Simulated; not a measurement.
# TiLi2O2, a composed functional: a self-consistent calculation at fixed positions

Program: an electronic-structure code (development build), plane waves with its own PAW datasets. The cell is a known structure type with other elements put in, at an estimated volume. It was generated, and needn't be a real material.

## Input

Lengths are in Å, energies in eV and positions fractional. Keys for the starting density, mixing and convergence are left out.

```yaml
crystal:
  lattice:
    - [0.0, 3.02415229, 0.0]
    - [3.80179061, 0.0, 0.0]
    - [1.90089581, 1.51207614, -4.75427123]
  atoms:
    - { symbol: Ti, position: [0.0, 0.0, 0.0] }
    - { symbol: Li, position: [0.265, 0.265, 0.47] }
    - { symbol: Li, position: [0.735, 0.735, 0.53] }
    - { symbol: O, position: [0.643, 0.143, 0.714] }
    - { symbol: O, position: [0.357, 0.857, 0.286] }
kpoints:
  mp_grid: { grid: [6, 5, 4], shift: [0.0, 0.0, 0.5] }
magnetization:
  spin_polarized: false
scf:
  occupations: { method: fermi_dirac }
  lower_state_search: "off"
hamiltonian:
  pseudopotentials: { kind: paw }
  xc: { exchange: { rpw86: 0.34, slater: 0.66 }, correlation: pbe }
basis:
  ecutwfc: 420
```

## Result

- Free energy: -3979.2771 eV per cell, -795.8554 eV per atom (its zero depends on the PAW datasets)
- Energy extrapolated to zero smearing: -3979.2381 eV per cell
- Valence electrons: 30
- k-points at the start of the run: 60
- Spin: not polarised

Electrons near each atom are the smooth valence density's integral over a sphere (radii in Å: Ti 1.40, Li 1.40, O 0.95). The spheres may overlap, only waves up to 11 Å⁻¹ are summed, and the values aren't ionic charges.

| Atom | Electrons |
|---|---|
| Ti 1 | 11.28 |
| Li 2 | 3.77 |
| Li 3 | 3.77 |
| O 4 | 5.69 |
| O 5 | 5.69 |

Long-wave Fourier components of the smooth valence density, as its integral over the cell times exp(-iG·r), in electrons:

| h k l | d, Å | Re | Im |
|---|---|---|---|
| 0 0 1 | 4.754 | 2.46 | 0.00 |
| 0 1 1 | 3.530 | 13.8 | 0.00 |
| 0 1 0 | 3.530 | 13.8 | 0.00 |
| 1 0 0 | 2.882 | 1.31 | 0.00 |
| 1 0 1 | 2.882 | 1.31 | 0.00 |
| 0 1 2 | 2.434 | 0.03 | 0.00 |
| 0 1 -1 | 2.434 | 0.03 | 0.00 |
| 0 0 2 | 2.377 | 2.31 | 0.00 |
| 1 1 1 | 2.367 | 1.80 | 0.00 |
| 1 -1 0 | 2.367 | 1.80 | 0.00 |
| 1 0 2 | 2.188 | 12.4 | 0.00 |
| 1 0 -1 | 2.188 | 12.4 | 0.00 |
| 1 1 0 | 2.119 | 3.59 | 0.00 |
| 1 1 2 | 2.119 | 3.59 | 0.00 |

This state isn't known to be the ground state.
